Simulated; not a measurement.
# W4Zn4, PBE with spin-orbit coupling: a self-consistent calculation at fixed positions

Program: an electronic-structure code (development build), plane waves with its own PAW datasets. The cell is a known structure type with other elements put in, at an estimated volume. It was generated, and needn't be a real material.

## Input

Lengths are in Å, energies in eV and positions fractional. Keys for the starting density, mixing and convergence are left out.

```yaml
crystal:
  lattice:
    - [0.0, 3.47475841, 0.0]
    - [3.47475841, 0.0, 0.0]
    - [1.73737971, 1.73737971, -9.44264289]
  atoms:
    - { symbol: W, position: [0.197, 0.197, 0.606], spin: 1, spin_axis: [0.17806, 0.17806, -0.96777] }
    - { symbol: W, position: [0.947, 0.447, 0.106], spin: 1, spin_axis: [0.17806, 0.17806, -0.96777] }
    - { symbol: W, position: [0.553, 0.053, 0.894], spin: 1, spin_axis: [0.17806, 0.17806, -0.96777] }
    - { symbol: W, position: [0.803, 0.803, 0.394], spin: 1, spin_axis: [0.17806, 0.17806, -0.96777] }
    - { symbol: Zn, position: [0.352, 0.352, 0.296] }
    - { symbol: Zn, position: [0.102, 0.602, 0.796] }
    - { symbol: Zn, position: [0.398, 0.898, 0.204] }
    - { symbol: Zn, position: [0.648, 0.648, 0.704] }
kpoints:
  mp_grid: { grid: [5, 5, 2], shift: [0.0, 0.0, 0.5] }
magnetization:
  noncollinear: true
  spin_orbit: true
scf:
  occupations: { method: cold, width: 0.0833 }
hamiltonian:
  pseudopotentials: { kind: paw_fr }
  xc: pbe
basis:
  ecutwfc: 420
```

## Result

- Free energy: -54903.6215 eV per cell, -6862.9527 eV per atom (its zero depends on the PAW datasets)
- Energy extrapolated to zero smearing: -54903.6204 eV per cell
- Valence electrons: 104
- k-points at the start of the run: 15
- Spin: spinor wavefunctions, with every site's spin moment under 0.01 μB

Electrons near each atom are the smooth valence density's integral over a sphere (radii in Å: W 1.40, Zn 1.40). The spheres may overlap, only waves up to 11 Å⁻¹ are summed, and the values aren't ionic charges.

| Atom | Electrons |
|---|---|
| W 1 | 12.38 |
| W 2 | 12.38 |
| W 3 | 12.38 |
| W 4 | 12.38 |
| Zn 5 | 12.98 |
| Zn 6 | 12.98 |
| Zn 7 | 12.98 |
| Zn 8 | 12.98 |

Long-wave Fourier components of the smooth valence density, as its integral over the cell times exp(-iG·r), in electrons:

| h k l | d, Å | Re | Im |
|---|---|---|---|
| 0 0 2 | 4.721 | -24.2 | 0.00 |
| 0 1 1 | 3.417 | -5.34 | -5.34 |
| 1 0 1 | 3.417 | -5.34 | 5.34 |
| 0 1 0 | 3.417 | -5.35 | 5.35 |
| 1 0 0 | 3.417 | -5.35 | -5.35 |
| 0 1 2 | 3.042 | 3.50 | -3.50 |
| 1 0 2 | 3.042 | 3.50 | 3.50 |
| 0 1 -1 | 3.042 | 3.50 | 3.50 |
| 1 0 -1 | 3.042 | 3.50 | -3.50 |
| 0 1 3 | 2.557 | 12.7 | 12.7 |
| 1 0 3 | 2.557 | 12.7 | -12.7 |
| 0 1 -2 | 2.557 | 12.7 | -12.7 |
| 1 0 -2 | 2.557 | 12.7 | 12.7 |
| 1 1 2 | 2.378 | -24.7 | 0.00 |

This state isn't known to be the ground state.
